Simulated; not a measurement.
# Sr2Ge2Au2, r2SCAN: a self-consistent calculation at fixed positions

Program: an electronic-structure code (development build), plane waves with its own PAW datasets. The cell is a known structure type with other elements put in, then strained and with its atoms displaced. It was generated, and needn't be a real material.

## Input

Lengths are in Å, energies in eV and positions fractional. Keys for the starting density, mixing and convergence are left out.

```yaml
crystal:
  lattice:
    - [-2.377839, 3.990283, 4.205358]
    - [4.7486, -0.034383, 0.02889]
    - [2.32156, 3.87245, -4.125155]
  atoms:
    - { symbol: Sr, position: [0.622399, 0.616389, 0.379627] }
    - { symbol: Sr, position: [0.239256, 0.712281, 0.78253] }
    - { symbol: Ge, position: [0.630232, 0.321956, 0.99847] }
    - { symbol: Ge, position: [0.980698, 0.23591, 0.387006] }
    - { symbol: Au, position: [0.179095, 0.044657, 0.165922] }
    - { symbol: Au, position: [0.764795, 0.995019, 0.768997] }
kpoints:
  mp_grid: { grid: [3, 4, 3], shift: [0.5, 0.5, 0.5] }
magnetization:
  spin_polarized: false
scf:
  occupations: { method: fermi_dirac }
  lower_state_search: "off"
hamiltonian:
  pseudopotentials: { kind: paw }
  xc: r2scan
basis:
  ecutwfc: 500
```

## Result

- Free energy: -42046.6162 eV per cell, -7007.7694 eV per atom (its zero depends on the PAW datasets)
- Energy extrapolated to zero smearing: -42046.5745 eV per cell
- Valence electrons: 86
- k-points at the start of the run: 18
- Spin: not polarised

Electrons near each atom are the smooth valence density's integral over a sphere (radii in Å: Sr 1.40, Ge 1.40, Au 1.40). The spheres may overlap, only waves up to 11 Å⁻¹ are summed, and the values aren't ionic charges.

| Atom | Electrons |
|---|---|
| Sr 1 | 8.04 |
| Sr 2 | 8.01 |
| Ge 3 | 12.76 |
| Ge 4 | 12.88 |
| Au 5 | 17.83 |
| Au 6 | 17.86 |

Long-wave Fourier components of the smooth valence density, as its integral over the cell times exp(-iG·r), in electrons:

| h k l | d, Å | Re | Im |
|---|---|---|---|
| 1 0 0 | 5.785 | 7.55 | 9.91 |
| 0 0 1 | 5.669 | 9.31 | -3.69 |
| 1 0 -1 | 4.179 | 6.43 | 5.78 |
| 0 1 0 | 4.150 | 18.6 | -14.7 |
| 1 -1 -1 | 4.107 | 13.1 | -5.79 |
| 1 -1 0 | 4.091 | 7.12 | 5.10 |
| 0 1 1 | 4.038 | -8.00 | -1.97 |
| 1 0 1 | 3.930 | -25.2 | -9.95 |
| 1 1 0 | 2.934 | 18.2 | -9.43 |
| 2 -1 -1 | 2.923 | 16.2 | -6.42 |
| 0 1 -1 | 2.923 | 15.7 | -6.77 |
| 2 0 0 | 2.893 | -14.0 | -19.0 |
| 1 -1 -2 | 2.874 | 15.0 | -10.8 |
| 2 -1 0 | 2.872 | -10.7 | 12.4 |

This state isn't known to be the ground state.
